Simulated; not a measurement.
# Mo2LaNi2, r2SCAN: a self-consistent calculation at fixed positions

Program: an electronic-structure code (development build), plane waves with its own PAW datasets. The cell is a known structure type with other elements put in, then strained and with its atoms displaced. It was generated, and needn't be a real material.

## Input

Lengths are in Å, energies in eV and positions fractional. Keys for the starting density, mixing and convergence are left out.

```yaml
crystal:
  lattice:
    - [-7.5e-05, 3.933071, -0.063096]
    - [3.899941, -7.5e-05, -0.029249]
    - [1.985087, 2.042333, -4.846112]
  atoms:
    - { symbol: Mo, position: [0.416359, 0.392757, 0.244739] }
    - { symbol: Mo, position: [0.603127, 0.616584, 0.718905] }
    - { symbol: La, position: [0.024458, 0.024931, 0.993372] }
    - { symbol: Ni, position: [0.711405, 0.223209, 0.5182] }
    - { symbol: Ni, position: [0.189035, 0.745814, 0.519442] }
kpoints:
  mp_grid: { grid: [5, 5, 4], shift: [0.0, 0.0, 0.5] }
magnetization:
  spin_polarized: false
scf:
  occupations: { method: fermi_dirac }
  lower_state_search: "off"
hamiltonian:
  pseudopotentials: { kind: paw }
  xc: r2scan
basis:
  ecutwfc: 500
```

## Result

- Free energy: -27886.0232 eV per cell, -5577.2046 eV per atom (its zero depends on the PAW datasets)
- Energy extrapolated to zero smearing: -27885.9402 eV per cell
- Valence electrons: 75
- k-points at the start of the run: 50
- Spin: not polarised

Electrons near each atom are the smooth valence density's integral over a sphere (radii in Å: Mo 1.40, La 1.40, Ni 1.38). The spheres may overlap, only waves up to 11 Å⁻¹ are summed, and the values aren't ionic charges.

| Atom | Electrons |
|---|---|
| Mo 1 | 13.16 |
| Mo 2 | 13.64 |
| La 3 | 8.60 |
| Ni 4 | 18.83 |
| Ni 5 | 18.72 |

Long-wave Fourier components of the smooth valence density, as its integral over the cell times exp(-iG·r), in electrons:

| h k l | d, Å | Re | Im |
|---|---|---|---|
| 0 0 1 | 4.798 | -26.3 | 3.88 |
| 1 0 1 | 3.679 | -5.51 | -1.47 |
| 0 1 1 | 3.631 | -7.57 | -1.50 |
| 1 0 0 | 3.598 | -8.02 | 0.76 |
| 0 1 0 | 3.594 | -6.64 | -0.21 |
| 1 -1 0 | 2.769 | -7.77 | -6.01 |
| 1 1 1 | 2.768 | -8.50 | -8.15 |
| 1 0 2 | 2.521 | 15.6 | 1.80 |
| 0 1 2 | 2.491 | 15.0 | 1.60 |
| 0 1 -1 | 2.455 | 9.44 | -2.06 |
| 1 0 -1 | 2.443 | 8.23 | -2.52 |
| 1 1 2 | 2.433 | 21.3 | 2.94 |
| 1 -1 1 | 2.411 | 24.0 | 2.27 |
| 0 0 2 | 2.399 | 14.6 | -8.01 |

This state isn't known to be the ground state.
